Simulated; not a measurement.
# SmO, PBE: a self-consistent calculation at fixed positions

Program: an electronic-structure code (development build), plane waves with its own PAW datasets. The cell matches entry 9008717 of the Crystallography Open Database, at 1.003 times its volume per atom.

## Input

Lengths are in Å, energies in eV and positions fractional. Keys for the starting density, mixing and convergence are left out.

```yaml
crystal:
  lattice:
    - [0.0, 2.496402, 2.496402]
    - [2.496402, 0.0, 2.496402]
    - [2.496402, 2.496402, 0.0]
  atoms:
    - { symbol: Sm, position: [0.0, 0.0, 0.0] }
    - { symbol: O, position: [0.5, 0.5, 0.5] }
kpoints:
  mp_grid: { grid: [6, 6, 6], shift: [0.0, 0.0, 0.0] }
magnetization:
  spin_polarized: false
scf:
  occupations: { method: fermi_dirac }
  lower_state_search: "off"
hamiltonian:
  pseudopotentials: { kind: paw }
  xc: pbe
basis:
  ecutwfc: 420
```

## Result

- Free energy: -8810.9312 eV per cell, -4405.4656 eV per atom (its zero depends on the PAW datasets)
- Energy extrapolated to zero smearing: -8810.6114 eV per cell
- Valence electrons: 22
- k-points at the start of the run: 16
- Spin: not polarised

Electrons near each atom are the smooth valence density's integral over a sphere (radii in Å: Sm 1.40, O 0.95). The spheres may overlap, only waves up to 11 Å⁻¹ are summed, and the values aren't ionic charges.

| Atom | Electrons |
|---|---|
| Sm 1 | 13.84 |
| O 2 | 5.63 |

Long-wave Fourier components of the smooth valence density, as its integral over the cell times exp(-iG·r), in electrons:

| h k l | d, Å | Re | Im |
|---|---|---|---|
| 0 1 0 | 2.883 | 4.00 | 0.00 |
| 1 0 0 | 2.883 | 4.00 | 0.00 |
| 1 1 1 | 2.883 | 4.00 | 0.00 |
| 0 0 1 | 2.883 | 4.00 | 0.00 |
| 0 1 1 | 2.496 | 11.0 | 0.00 |
| 1 0 1 | 2.496 | 11.0 | 0.00 |
| 1 1 0 | 2.496 | 11.0 | 0.00 |
| 1 -1 0 | 1.765 | 6.41 | 0.00 |
| 0 1 -1 | 1.765 | 6.41 | 0.00 |
| 1 0 -1 | 1.765 | 6.41 | 0.00 |
| 1 2 1 | 1.765 | 6.41 | 0.00 |
| 2 1 1 | 1.765 | 6.41 | 0.00 |
| 1 1 2 | 1.765 | 6.41 | 0.00 |
| 0 1 2 | 1.505 | 0.87 | 0.00 |

This state isn't known to be the ground state.
